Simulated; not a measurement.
# CeAuGa3, r2SCAN +U: a self-consistent calculation at fixed positions

Program: an electronic-structure code (development build), plane waves with its own PAW datasets. The cell is a crystal's, with a point defect. It was generated, and needn't be a real material.

## Input

Lengths are in Å, energies in eV and positions fractional. Keys for the starting density, mixing and convergence are left out.

```yaml
crystal:
  lattice:
    - [0.002288, 4.244276, -0.025351]
    - [4.279121, 0.002288, 0.028843]
    - [2.105277, 2.15442, -5.220237]
  atoms:
    - { symbol: Ce, position: [0.140644, 0.182054, 0.718054], spin: 1.0 }
    - { symbol: Au, position: [0.535814, 0.548699, 0.963574] }
    - { symbol: Ga, position: [0.860842, 0.384191, 0.235231] }
    - { symbol: Ga, position: [0.41766, 0.879343, 0.232502] }
    - { symbol: Ga, position: [0.65213, 0.684149, 0.571458] }
kpoints:
  mp_grid: { grid: [5, 5, 4], shift: [0.5, 0.0, 0.5] }
magnetization:
  spin_polarized: true
scf:
  occupations: { method: cold, width: 0.0603 }
hamiltonian:
  pseudopotentials: { kind: paw }
  xc: r2scan
  hubbard:
    projectors: all-electron-ortho-atomic
    sites: [{ species: Ce, l: f, u_eff: 6.96 }]
basis:
  ecutwfc: 500
```

## Result

- Free energy: -31125.0580 eV per cell, -6225.0116 eV per atom (its zero depends on the PAW datasets)
- Energy extrapolated to zero smearing: -31125.0581 eV per cell
- Valence electrons: 70
- k-points at the start of the run: 50
- Spin: collinear
- Total spin moment of the cell: about 1.0 μB

Electrons near each atom are the smooth valence density's integral over a sphere (radii in Å: Ce 1.40, Au 1.40, Ga 1.40). The spheres may overlap, only waves up to 11 Å⁻¹ are summed, and the values aren't ionic charges. The spin moments are the program's own, from other spheres that don't overlap.

| Atom | Electrons | Spin moment, μB |
|---|---|---|
| Ce 1 | 9.35 | 0.98 |
| Au 2 | 18.44 | 0.00 |
| Ga 3 | 12.19 | -0.01 |
| Ga 4 | 12.24 | -0.01 |
| Ga 5 | 12.88 | 0.00 |

Eigenvalues of the Hubbard occupation matrices (spin up; spin down):

- Ce 1 4f: 0.00 0.00 0.00 0.01 0.01 0.01 0.99; 0.00 0.00 0.00 0.00 0.01 0.01 0.01

Long-wave Fourier components of the smooth valence density, as its integral over the cell times exp(-iG·r), in electrons:

| h k l | d, Å | Re | Im |
|---|---|---|---|
| 0 0 1 | 5.221 | 6.00 | -5.65 |
| 0 1 0 | 3.978 | -15.3 | 7.99 |
| 1 0 1 | 3.948 | -5.90 | -2.65 |
| 0 1 1 | 3.941 | -8.85 | -5.03 |
| 1 0 0 | 3.916 | -18.0 | 9.36 |
| 1 1 1 | 3.015 | 5.15 | 0.91 |
| 1 -1 0 | 3.011 | 7.10 | 4.80 |
| 0 1 -1 | 2.718 | -6.36 | -1.04 |
| 1 0 2 | 2.707 | -9.12 | 5.80 |
| 0 1 2 | 2.683 | -8.69 | 8.10 |
| 1 0 -1 | 2.676 | -7.75 | -2.96 |
| 1 -1 1 | 2.629 | -0.84 | 24.9 |
| 1 1 0 | 2.612 | 0.81 | -31.8 |
| 0 0 2 | 2.611 | -5.20 | -6.69 |

This state isn't known to be the ground state. An open f shell has many self-consistent states, and a run often ends in a higher one.
